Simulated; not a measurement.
# Ir2FeC6N6, PBE: a self-consistent calculation at fixed positions

Program: an electronic-structure code (development build), plane waves with its own PAW datasets. The cell is a known structure type with other elements put in, at an estimated volume. It was generated, and needn't be a real material.

## Input

Lengths are in Å, energies in eV and positions fractional. Keys for the starting density, mixing and convergence are left out.

```yaml
crystal:
  lattice:
    - [0.0, 5.062139, 5.062139]
    - [5.062139, 0.0, 5.062139]
    - [5.062139, 5.062139, 0.0]
  atoms:
    - { symbol: Ir, position: [0.5, 0.5, 0.5] }
    - { symbol: Ir, position: [0.25, 0.25, 0.25] }
    - { symbol: Fe, position: [0.0, 0.0, 0.0] }
    - { symbol: C, position: [0.81, 0.19, 0.19] }
    - { symbol: C, position: [0.81, 0.19, 0.81] }
    - { symbol: C, position: [0.19, 0.81, 0.81] }
    - { symbol: C, position: [0.19, 0.81, 0.19] }
    - { symbol: C, position: [0.81, 0.81, 0.19] }
    - { symbol: C, position: [0.19, 0.19, 0.81] }
    - { symbol: "N", position: [0.69, 0.31, 0.31] }
    - { symbol: "N", position: [0.69, 0.31, 0.69] }
    - { symbol: "N", position: [0.31, 0.69, 0.69] }
    - { symbol: "N", position: [0.31, 0.69, 0.31] }
    - { symbol: "N", position: [0.69, 0.69, 0.31] }
    - { symbol: "N", position: [0.31, 0.31, 0.69] }
kpoints:
  mp_grid: { grid: [3, 3, 3], shift: [0.0, 0.0, 0.0] }
magnetization:
  spin_polarized: false
scf:
  occupations: { method: fermi_dirac, width: 0.03 }
  lower_state_search: "off"
hamiltonian:
  pseudopotentials: { kind: paw }
  xc: pbe
basis:
  ecutwfc: 420
```

## Result

- Free energy: -32147.9594 eV per cell, -2143.1973 eV per atom (its zero depends on the PAW datasets)
- Energy extrapolated to zero smearing: -32147.9007 eV per cell
- Valence electrons: 104
- k-points at the start of the run: 4
- Spin: not polarised

Electrons near each atom are the smooth valence density's integral over a sphere (radii in Å: Ir 1.40, Fe 1.40, C 1.06, N 1.02). The spheres may overlap, only waves up to 11 Å⁻¹ are summed, and the values aren't ionic charges.

| Atom | Electrons |
|---|---|
| Ir 1 | 17.17 |
| Ir 2 | 15.27 |
| Fe 3 | 17.21 |
| C 4 | 4.40 |
| C 5 | 4.40 |
| C 6 | 4.40 |
| C 7 | 4.40 |
| C 8 | 4.40 |
| C 9 | 4.40 |
| N 10 | 5.37 |
| N 11 | 5.37 |
| N 12 | 5.37 |
| N 13 | 5.37 |
| N 14 | 5.37 |
| N 15 | 5.37 |

Long-wave Fourier components of the smooth valence density, as its integral over the cell times exp(-iG·r), in electrons:

| h k l | d, Å | Re | Im |
|---|---|---|---|
| 0 0 1 | 5.845 | -2.28 | -14.4 |
| 0 1 0 | 5.845 | -2.28 | -14.4 |
| 1 0 0 | 5.845 | -2.28 | -14.4 |
| 1 1 1 | 5.845 | -2.28 | 14.4 |
| 0 1 1 | 5.062 | 33.1 | 0.00 |
| 1 0 1 | 5.062 | 33.1 | 0.00 |
| 1 1 0 | 5.062 | 33.1 | 0.00 |
| 0 1 -1 | 3.579 | 29.5 | 0.00 |
| 1 0 -1 | 3.579 | 29.5 | 0.00 |
| 1 1 2 | 3.579 | 29.5 | 0.00 |
| 1 2 1 | 3.579 | 29.5 | 0.00 |
| 1 -1 0 | 3.579 | 29.5 | 0.00 |
| 2 1 1 | 3.579 | 29.5 | 0.00 |
| 0 1 2 | 3.053 | 2.05 | 10.1 |

This state isn't known to be the ground state.
